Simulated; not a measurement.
# LaF4, PBE: a self-consistent calculation at fixed positions

Program: an electronic-structure code (development build), plane waves with its own PAW datasets. The system is an isolated atom, molecule or cluster in a periodic box.

## Input

Lengths are in Å, energies in eV and positions fractional. Keys for the starting density, mixing and convergence are left out.

```yaml
crystal:
  lattice:
    - [12.416094, 0.0, 0.0]
    - [0.0, 12.416094, 0.0]
    - [0.0, 0.0, 12.416094]
  atoms:
    - { symbol: La, position: [0.5, 0.5, 0.5] }
    - { symbol: F, position: [0.617078072, 0.617078072, 0.617078072] }
    - { symbol: F, position: [0.617078072, 0.382921928, 0.382921928] }
    - { symbol: F, position: [0.382921928, 0.617078072, 0.382921928] }
    - { symbol: F, position: [0.382921928, 0.382921928, 0.617078072] }
  symmetry: { detect: false, time_reversal: true }
kpoints:
  mp_grid: { grid: [1, 1, 1], shift: [0.0, 0.0, 0.0] }
magnetization:
  spin_polarized: false
scf:
  occupations: { method: gaussian, width: 0.0647 }
  lower_state_search: "off"
hamiltonian:
  pseudopotentials: { kind: paw }
  xc: pbe
basis:
  ecutwfc: 420
```

## Result

- Free energy: -9484.0536 eV per cell, -1896.8107 eV per atom (its zero depends on the PAW datasets)
- Energy extrapolated to zero smearing: -9484.0123 eV per cell
- Valence electrons: 39
- k-points at the start of the run: 1
- Spin: not polarised

Electrons near each atom are the smooth valence density's integral over a sphere (radii in Å: La 1.40, F 0.96). The spheres may overlap, only waves up to 11 Å⁻¹ are summed, and the values aren't ionic charges.

| Atom | Electrons |
|---|---|
| La 1 | 7.94 |
| F 2 | 6.53 |
| F 3 | 6.53 |
| F 4 | 6.53 |
| F 5 | 6.53 |

Long-wave Fourier components of the smooth valence density, as its integral over the cell times exp(-iG·r), in electrons:

| h k l | d, Å | Re | Im |
|---|---|---|---|
| 0 0 1 | 12.416 | -30.4 | 0.00 |
| 0 1 0 | 12.416 | -30.4 | 0.00 |
| 1 0 0 | 12.416 | -30.4 | 0.00 |
| 0 1 1 | 8.780 | 24.1 | 0.00 |
| 0 1 -1 | 8.780 | 24.1 | 0.00 |
| 1 0 1 | 8.780 | 24.1 | 0.00 |
| 1 0 -1 | 8.780 | 24.1 | 0.00 |
| 1 1 0 | 8.780 | 24.1 | 0.00 |
| 1 -1 0 | 8.780 | 24.1 | 0.00 |
| 1 1 1 | 7.168 | -19.4 | -8.46 |
| 1 1 -1 | 7.168 | -19.4 | 8.46 |
| 1 -1 1 | 7.168 | -19.4 | 8.46 |
| 1 -1 -1 | 7.168 | -19.4 | -8.46 |
| 0 0 2 | 6.208 | 10.4 | 0.00 |

This state isn't known to be the ground state.
